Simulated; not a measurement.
# Y3Ga3Pt3, PBE: a self-consistent calculation at fixed positions

Program: an electronic-structure code (development build), plane waves with its own PAW datasets. The cell is a known structure type with other elements put in, then strained and with its atoms displaced. It was generated, and needn't be a real material.

## Input

Lengths are in Å, energies in eV and positions fractional. Keys for the starting density, mixing and convergence are left out.

```yaml
crystal:
  lattice:
    - [3.760701, 6.535127, 0.01403]
    - [-3.546892, 6.411684, -0.019583]
    - [0.020441, -0.00195, 4.483291]
  atoms:
    - { symbol: "Y", position: [0.561459, 0.38372, 0.494345] }
    - { symbol: "Y", position: [0.415765, 0.977392, 0.456884] }
    - { symbol: "Y", position: [0.03548, 0.547371, 0.526259] }
    - { symbol: Ga, position: [0.326339, 0.320932, 0.951273] }
    - { symbol: Ga, position: [0.655684, 0.682585, 0.967281] }
    - { symbol: Ga, position: [0.015889, 0.972688, 0.484931] }
    - { symbol: Pt, position: [0.248512, 0.770742, 0.035934] }
    - { symbol: Pt, position: [0.767738, 0.990871, 0.981415] }
    - { symbol: Pt, position: [0.007949, 0.252521, 0.004673] }
kpoints:
  mp_grid: { grid: [3, 3, 4], shift: [0.5, 0.5, 0.0] }
magnetization:
  spin_polarized: false
scf:
  occupations: { method: fermi_dirac }
  lower_state_search: "off"
hamiltonian:
  pseudopotentials: { kind: paw }
  xc: pbe
basis:
  ecutwfc: 420
```

## Result

- Free energy: -60470.3574 eV per cell, -6718.9286 eV per atom (its zero depends on the PAW datasets)
- Energy extrapolated to zero smearing: -60470.2621 eV per cell
- Valence electrons: 126
- k-points at the start of the run: 19
- Spin: not polarised

Electrons near each atom are the smooth valence density's integral over a sphere (radii in Å: Y 1.40, Ga 1.40, Pt 1.40). The spheres may overlap, only waves up to 11 Å⁻¹ are summed, and the values aren't ionic charges.

| Atom | Electrons |
|---|---|
| Y 1 | 8.71 |
| Y 2 | 8.77 |
| Y 3 | 8.79 |
| Ga 4 | 12.08 |
| Ga 5 | 11.92 |
| Ga 6 | 11.94 |
| Pt 7 | 16.79 |
| Pt 8 | 16.70 |
| Pt 9 | 16.74 |

Long-wave Fourier components of the smooth valence density, as its integral over the cell times exp(-iG·r), in electrons:

| h k l | d, Å | Re | Im |
|---|---|---|---|
| 1 1 0 | 6.471 | 7.73 | 0.25 |
| 1 0 0 | 6.454 | 10.3 | -5.95 |
| 0 1 0 | 6.272 | 13.0 | 0.79 |
| 0 0 1 | 4.483 | 30.4 | 1.48 |
| 2 1 0 | 3.770 | 5.57 | -11.2 |
| 1 0 1 | 3.695 | -4.50 | 1.32 |
| 1 1 -1 | 3.687 | -0.01 | 1.93 |
| 1 1 1 | 3.683 | -8.79 | -10.9 |
| 1 0 -1 | 3.669 | 3.52 | 3.28 |
| 0 1 -1 | 3.662 | -2.51 | 4.98 |
| 1 2 0 | 3.661 | 17.0 | 14.5 |
| 1 -1 0 | 3.652 | 10.1 | 13.7 |
| 0 1 1 | 3.633 | 3.88 | -4.04 |
| 2 2 0 | 3.235 | -0.95 | 4.90 |

This state isn't known to be the ground state.
